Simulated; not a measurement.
# Ca4I2P2, r2SCAN: a self-consistent calculation at fixed positions

Program: an electronic-structure code (development build), plane waves with its own PAW datasets. The cell is strained, with displaced atoms. It was generated, and needn't be a real material.

## Input

Lengths are in Å, energies in eV and positions fractional. Keys for the starting density, mixing and convergence are left out.

```yaml
crystal:
  lattice:
    - [6.238448, 3.765788, -0.031576]
    - [-2.071634, 3.752194, 0.008395]
    - [-2.109856, 1.245299, 7.504873]
  atoms:
    - { symbol: Ca, position: [0.109259, 0.630537, 0.703143] }
    - { symbol: Ca, position: [0.615302, 0.166667, 0.683182] }
    - { symbol: Ca, position: [0.380499, 0.835886, 0.334283] }
    - { symbol: Ca, position: [0.882157, 0.321434, 0.316072] }
    - { symbol: I, position: [0.001054, 0.020608, 0.017004] }
    - { symbol: I, position: [0.493721, 0.526896, 0.972305] }
    - { symbol: P, position: [0.27596, 0.25449, 0.470095] }
    - { symbol: P, position: [0.768161, 0.774378, 0.504053] }
kpoints:
  mp_grid: { grid: [3, 5, 3], shift: [0.0, 0.5, 0.0] }
magnetization:
  spin_polarized: false
scf:
  occupations: { method: cold, width: 0.1534 }
  lower_state_search: "off"
hamiltonian:
  pseudopotentials: { kind: paw }
  xc: r2scan
basis:
  ecutwfc: 500
```

## Result

- Free energy: -23873.2812 eV per cell, -2984.1601 eV per atom (its zero depends on the PAW datasets)
- Energy extrapolated to zero smearing: -23873.2812 eV per cell
- Valence electrons: 84
- k-points at the start of the run: 23
- Spin: not polarised

Electrons near each atom are the smooth valence density's integral over a sphere (radii in Å: Ca 1.40, I 1.40, P 1.39). The spheres may overlap, only waves up to 11 Å⁻¹ are summed, and the values aren't ionic charges.

| Atom | Electrons |
|---|---|
| Ca 1 | 8.40 |
| Ca 2 | 8.46 |
| Ca 3 | 8.59 |
| Ca 4 | 8.45 |
| I 5 | 15.17 |
| I 6 | 15.17 |
| P 7 | 4.67 |
| P 8 | 4.64 |

Long-wave Fourier components of the smooth valence density, as the integral over the cell of the density times exp(-iG·r), in electrons:

| h k l | d, Å | Re | Im |
|---|---|---|---|
| 0 0 1 | 7.495 | 7.50 | 1.09 |
| 1 0 0 | 7.178 | 0.03 | -0.51 |
| 1 0 -1 | 5.683 | 2.13 | 3.00 |
| 1 0 1 | 4.797 | 0.93 | -4.44 |
| 0 1 1 | 4.123 | -2.05 | -4.24 |
| 0 1 0 | 4.114 | -0.23 | -0.78 |
| 0 0 2 | 3.748 | 11.1 | 4.54 |
| 1 1 0 | 3.705 | 22.2 | -1.55 |
| 2 0 0 | 3.589 | 21.1 | 2.46 |
| 1 -1 -1 | 3.589 | 21.2 | 3.85 |
| 1 0 -2 | 3.578 | -4.22 | 5.87 |
| 1 1 1 | 3.561 | 3.52 | -3.91 |
| 2 0 -1 | 3.472 | 3.64 | -4.16 |
| 1 -1 0 | 3.447 | 3.46 | 4.76 |

This state isn't known to be the ground state.
